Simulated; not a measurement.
# Lu4Ge8Pd4, PBE: a self-consistent calculation at fixed positions

Program: an electronic-structure code (development build), plane waves with its own PAW datasets. The cell is a known structure type with other elements put in, then strained and with its atoms displaced. It was generated, and needn't be a real material.

## Input

Lengths are in Å, energies in eV and positions fractional. Keys for the starting density, mixing and convergence are left out.

```yaml
crystal:
  lattice:
    - [-0.021148, 8.831508, -0.064211]
    - [4.241002, -0.010281, 0.016141]
    - [2.078883, 4.470652, -8.133644]
  atoms:
    - { symbol: Lu, position: [0.801941, 0.321863, 0.418148] }
    - { symbol: Lu, position: [0.200593, 0.765505, 0.577152] }
    - { symbol: Lu, position: [0.709661, 0.546233, 0.011189] }
    - { symbol: Lu, position: [0.23521, 0.46209, 0.004826] }
    - { symbol: Ge, position: [0.938164, 0.937703, 0.116341] }
    - { symbol: Ge, position: [0.071128, 0.021523, 0.868084] }
    - { symbol: Ge, position: [0.465245, 0.292139, 0.373463] }
    - { symbol: Ge, position: [0.145493, 0.293845, 0.425917] }
    - { symbol: Ge, position: [0.535502, 0.695292, 0.62611] }
    - { symbol: Ge, position: [0.852395, 0.694905, 0.60871] }
    - { symbol: Ge, position: [0.598395, 0.069737, 0.822889] }
    - { symbol: Ge, position: [0.440544, 0.874925, 0.150805] }
    - { symbol: Pd, position: [0.423269, 0.163762, 0.707734] }
    - { symbol: Pd, position: [0.86535, 0.175807, 0.714229] }
    - { symbol: Pd, position: [0.603976, 0.85566, 0.300907] }
    - { symbol: Pd, position: [0.087706, 0.796403, 0.322319] }
kpoints:
  mp_grid: { grid: [3, 5, 3], shift: [0.5, 0.5, 0.5] }
magnetization:
  spin_polarized: false
scf:
  occupations: { method: fermi_dirac }
  lower_state_search: "off"
hamiltonian:
  pseudopotentials: { kind: paw }
  xc: pbe
basis:
  ecutwfc: 420
```

## Result

- Free energy: -121186.2666 eV per cell, -7574.1417 eV per atom (its zero depends on the PAW datasets)
- Energy extrapolated to zero smearing: -121186.1645 eV per cell
- Valence electrons: 284
- k-points at the start of the run: 23
- Spin: not polarised

Electrons near each atom are the smooth valence density's integral over a sphere (radii in Å: Lu 1.40, Ge 1.40, Pd 1.40). The spheres may overlap, only waves up to 11 Å⁻¹ are summed, and the values aren't ionic charges.

| Atom | Electrons |
|---|---|
| Lu 1 | 22.89 |
| Lu 2 | 22.98 |
| Lu 3 | 22.85 |
| Lu 4 | 22.70 |
| Ge 5 | 13.43 |
| Ge 6 | 13.37 |
| Ge 7 | 13.25 |
| Ge 8 | 13.35 |
| Ge 9 | 13.31 |
| Ge 10 | 13.47 |
| Ge 11 | 13.66 |
| Ge 12 | 13.02 |
| Pd 13 | 17.70 |
| Pd 14 | 17.93 |
| Pd 15 | 17.64 |
| Pd 16 | 17.55 |

Long-wave Fourier components of the smooth valence density, as its integral over the cell times exp(-iG·r), in electrons:

| h k l | d, Å | Re | Im |
|---|---|---|---|
| 0 0 1 | 8.109 | -23.5 | 2.97 |
| 1 0 1 | 7.804 | -6.69 | -0.20 |
| 1 0 0 | 7.708 | -0.46 | 7.69 |
| 1 0 2 | 4.641 | 15.8 | -5.95 |
| 1 0 -1 | 4.581 | -7.03 | 2.26 |
| 2 0 1 | 4.415 | -23.2 | -14.6 |
| 0 1 0 | 4.111 | 7.34 | 8.36 |
| 0 1 1 | 4.095 | 11.3 | 12.7 |
| 0 0 2 | 4.054 | 14.7 | -0.81 |
| 2 0 2 | 3.902 | -22.8 | -13.6 |
| 2 0 0 | 3.854 | -11.0 | -17.2 |
| 1 -1 0 | 3.830 | -9.63 | -6.00 |
| 1 1 1 | 3.816 | -16.4 | 10.5 |
| 1 -1 1 | 3.481 | 37.3 | 12.2 |

This state isn't known to be the ground state.
